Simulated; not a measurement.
# RbO2Cu, PBE with spin-orbit coupling: a self-consistent calculation at fixed positions

Program: an electronic-structure code (development build), plane waves with its own PAW datasets. The cell is a known structure type with other elements put in, then strained and with its atoms displaced. It was generated, and needn't be a real material.

## Input

Lengths are in Å, energies in eV and positions fractional. Keys for the starting density, mixing and convergence are left out.

```yaml
crystal:
  lattice:
    - [3.399521, -0.028628, 0.005927]
    - [-1.724553, 2.942925, 0.033378]
    - [-1.69701, 1.068496, 6.026591]
  atoms:
    - { symbol: Rb, position: [0.922319, 0.928583, 0.978282] }
    - { symbol: O, position: [0.226068, 0.860511, 0.623483] }
    - { symbol: O, position: [0.805684, 0.200324, 0.322183] }
    - { symbol: Cu, position: [0.550198, 0.497052, 0.555544], spin: 1, spin_axis: [-0.26718, 0.16823, 0.94885] }
kpoints:
  mp_grid: { grid: [6, 6, 3], shift: [0.0, 0.0, 0.0] }
magnetization:
  noncollinear: true
  spin_orbit: true
scf:
  occupations: { method: fermi_dirac }
hamiltonian:
  pseudopotentials: { kind: paw_fr }
  xc: pbe
basis:
  ecutwfc: 420
```

## Result

- Free energy: -11024.5725 eV per cell, -2756.1431 eV per atom (its zero depends on the PAW datasets)
- Energy extrapolated to zero smearing: -11024.5244 eV per cell
- Valence electrons: 40
- k-points at the start of the run: 108
- Spin: spinor wavefunctions
- Total spin moment of the cell: about (1.1, -0.9, 1.0) μB

Electrons near each atom are the smooth valence density's integral over a sphere (radii in Å: Rb 1.40, O 0.95, Cu 1.40). The spheres may overlap, only waves up to 11 Å⁻¹ are summed, and the values aren't ionic charges. The spin moments are the program's own, under a smooth weight round each atom that overlaps its neighbours', so an atom can show some of a neighbour's spin and they needn't add up to the total.

| Atom | Electrons | Spin moment (x, y, z), μB |
|---|---|---|
| Rb 1 | 7.55 | 0.01, -0.01, 0.01 |
| O 2 | 5.60 | 0.26, -0.21, 0.26 |
| O 3 | 5.37 | 0.48, -0.39, 0.47 |
| Cu 4 | 18.71 | 0.34, -0.27, 0.33 |

Long-wave Fourier components of the smooth valence density, as the integral over the cell of the density times exp(-iG·r), in electrons:

| h k l | d, Å | Re | Im |
|---|---|---|---|
| 0 0 1 | 6.016 | -16.0 | 5.80 |
| 0 0 2 | 3.008 | 12.2 | -9.14 |
| 1 -1 -1 | 2.927 | -11.4 | -0.50 |
| 1 0 0 | 2.888 | -7.85 | 6.02 |
| 0 1 0 | 2.878 | -6.51 | 0.70 |
| 1 -1 0 | 2.806 | 10.8 | -5.04 |
| 0 1 1 | 2.806 | 8.01 | -2.29 |
| 1 0 -1 | 2.764 | 9.86 | 3.88 |
| 1 -1 -2 | 2.487 | 21.8 | 2.29 |
| 1 0 1 | 2.469 | 17.7 | -5.91 |
| 0 1 -1 | 2.428 | 18.0 | 4.41 |
| 0 1 2 | 2.303 | -3.09 | 10.3 |
| 1 -1 1 | 2.279 | -0.44 | 10.1 |
| 1 0 -2 | 2.252 | -3.80 | -6.53 |

This state isn't known to be the ground state.
